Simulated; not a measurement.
# Pd2GdTe2, PBE: a self-consistent calculation at fixed positions

Program: an electronic-structure code (development build), plane waves with its own PAW datasets. The cell is a crystal's, with a point defect. It was generated, and needn't be a real material.

## Input

Lengths are in Å, energies in eV and positions fractional. Keys for the starting density, mixing and convergence are left out.

```yaml
crystal:
  lattice:
    - [4.132636, 0.000291, -0.001409]
    - [0.000291, 4.132692, -0.003657]
    - [-0.00298, -0.007738, 8.740179]
  atoms:
    - { symbol: Pd, position: [0.094359, 0.036738, 0.966661] }
    - { symbol: Pd, position: [0.472561, 0.454881, 0.965634] }
    - { symbol: Gd, position: [0.518689, 0.973106, 0.746439] }
    - { symbol: Te, position: [0.986172, 0.465319, 0.608689] }
    - { symbol: Te, position: [0.422976, 0.00065, 0.353345] }
kpoints:
  mp_grid: { grid: [4, 4, 2], shift: [0.0, 0.0, 0.5] }
magnetization:
  spin_polarized: true
scf:
  occupations: { method: fermi_dirac }
hamiltonian:
  pseudopotentials: { kind: paw }
  xc: pbe
basis:
  ecutwfc: 420
```

## Result

- Free energy: -37238.0479 eV per cell, -7447.6096 eV per atom (its zero depends on the PAW datasets)
- Energy extrapolated to zero smearing: -37238.0095 eV per cell
- Valence electrons: 86
- k-points at the start of the run: 16
- Spin: collinear
- Total spin moment of the cell: about 7.0 μB

Electrons near each atom are the smooth valence density's integral over a sphere (radii in Å: Pd 1.40, Gd 1.40, Te 1.40). The spheres may overlap, only waves up to 11 Å⁻¹ are summed, and the values aren't ionic charges. The spin moments are the program's own, from other spheres that don't overlap.

| Atom | Electrons | Spin moment, μB |
|---|---|---|
| Pd 1 | 17.28 | 0.00 |
| Pd 2 | 17.28 | 0.00 |
| Gd 3 | 15.82 | 6.86 |
| Te 4 | 14.06 | -0.03 |
| Te 5 | 13.83 | -0.01 |

Long-wave Fourier components of the smooth valence density, as its integral over the cell times exp(-iG·r), in electrons:

| h k l | d, Å | Re | Im |
|---|---|---|---|
| 0 0 1 | 8.740 | 12.4 | 21.3 |
| 0 0 2 | 4.370 | 12.1 | 11.3 |
| 0 1 0 | 4.133 | 13.2 | -7.63 |
| 1 0 0 | 4.133 | -13.8 | -13.3 |
| 0 1 -1 | 3.739 | 0.72 | -1.30 |
| 1 0 -1 | 3.737 | -0.41 | -9.39 |
| 1 0 1 | 3.735 | -8.43 | -5.31 |
| 0 1 1 | 3.733 | 2.53 | -8.46 |
| 0 1 -2 | 3.005 | -15.0 | -25.0 |
| 1 0 -2 | 3.004 | 4.12 | 9.89 |
| 1 0 2 | 3.002 | 21.3 | -25.2 |
| 0 1 2 | 3.000 | -13.7 | 9.91 |
| 1 1 0 | 2.922 | -8.90 | -10.8 |
| 1 -1 0 | 2.922 | -4.87 | -5.55 |

This state isn't known to be the ground state.
